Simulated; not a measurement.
# K2F2, r2SCAN: a self-consistent calculation at fixed positions

Program: an electronic-structure code (development build), plane waves with its own PAW datasets. The cell is disordered. It was generated, and needn't be a real material.

## Input

Lengths are in Å, energies in eV and positions fractional. Keys for the starting density, mixing and convergence are left out.

```yaml
crystal:
  lattice:
    - [4.583221, 0.197003, 0.573939]
    - [-0.25144, 3.931618, -0.482337]
    - [-0.360709, -0.378197, 4.828811]
  atoms:
    - { symbol: K, position: [0.927815, 0.753432, 0.893003] }
    - { symbol: K, position: [0.428142, 0.796392, 0.398739] }
    - { symbol: F, position: [0.420632, 0.52064, 0.832287] }
    - { symbol: F, position: [0.53237, 0.181463, 0.93088] }
kpoints:
  mp_grid: { grid: [4, 5, 4], shift: [0.0, 0.5, 0.5] }
magnetization:
  spin_polarized: false
scf:
  occupations: { method: fermi_dirac }
  lower_state_search: "off"
hamiltonian:
  pseudopotentials: { kind: paw }
  xc: r2scan
basis:
  ecutwfc: 500
```

## Result

- Free energy: -4703.9917 eV per cell, -1175.9979 eV per atom (its zero depends on the PAW datasets)
- Energy extrapolated to zero smearing: -4703.9624 eV per cell
- Valence electrons: 32
- k-points at the start of the run: 40
- Spin: not polarised

Electrons near each atom are the smooth valence density's integral over a sphere (radii in Å: K 1.40, F 0.96). The spheres may overlap, only waves up to 11 Å⁻¹ are summed, and the values aren't ionic charges.

| Atom | Electrons |
|---|---|
| K 1 | 7.90 |
| K 2 | 7.85 |
| F 3 | 6.78 |
| F 4 | 6.75 |

Long-wave Fourier components of the smooth valence density, as its integral over the cell times exp(-iG·r), in electrons:

| h k l | d, Å | Re | Im |
|---|---|---|---|
| 0 0 1 | 4.762 | 9.14 | 8.72 |
| 1 0 0 | 4.617 | -12.2 | -1.80 |
| 0 1 0 | 3.893 | -1.62 | 7.23 |
| 1 0 1 | 3.383 | -0.79 | 2.81 |
| 0 1 -1 | 3.345 | -2.90 | 0.58 |
| 1 0 -1 | 3.249 | 1.03 | 4.32 |
| 1 -1 0 | 3.017 | -0.08 | -1.85 |
| 1 1 0 | 2.937 | 2.61 | 6.91 |
| 1 -1 1 | 2.778 | 7.03 | -2.73 |
| 0 1 1 | 2.765 | -0.43 | -8.29 |
| 1 1 -1 | 2.644 | 8.08 | 10.0 |
| 0 0 2 | 2.381 | 2.63 | 15.1 |
| 1 1 1 | 2.376 | -8.47 | 12.8 |
| 1 -1 -1 | 2.368 | -0.18 | -11.8 |

This state isn't known to be the ground state.
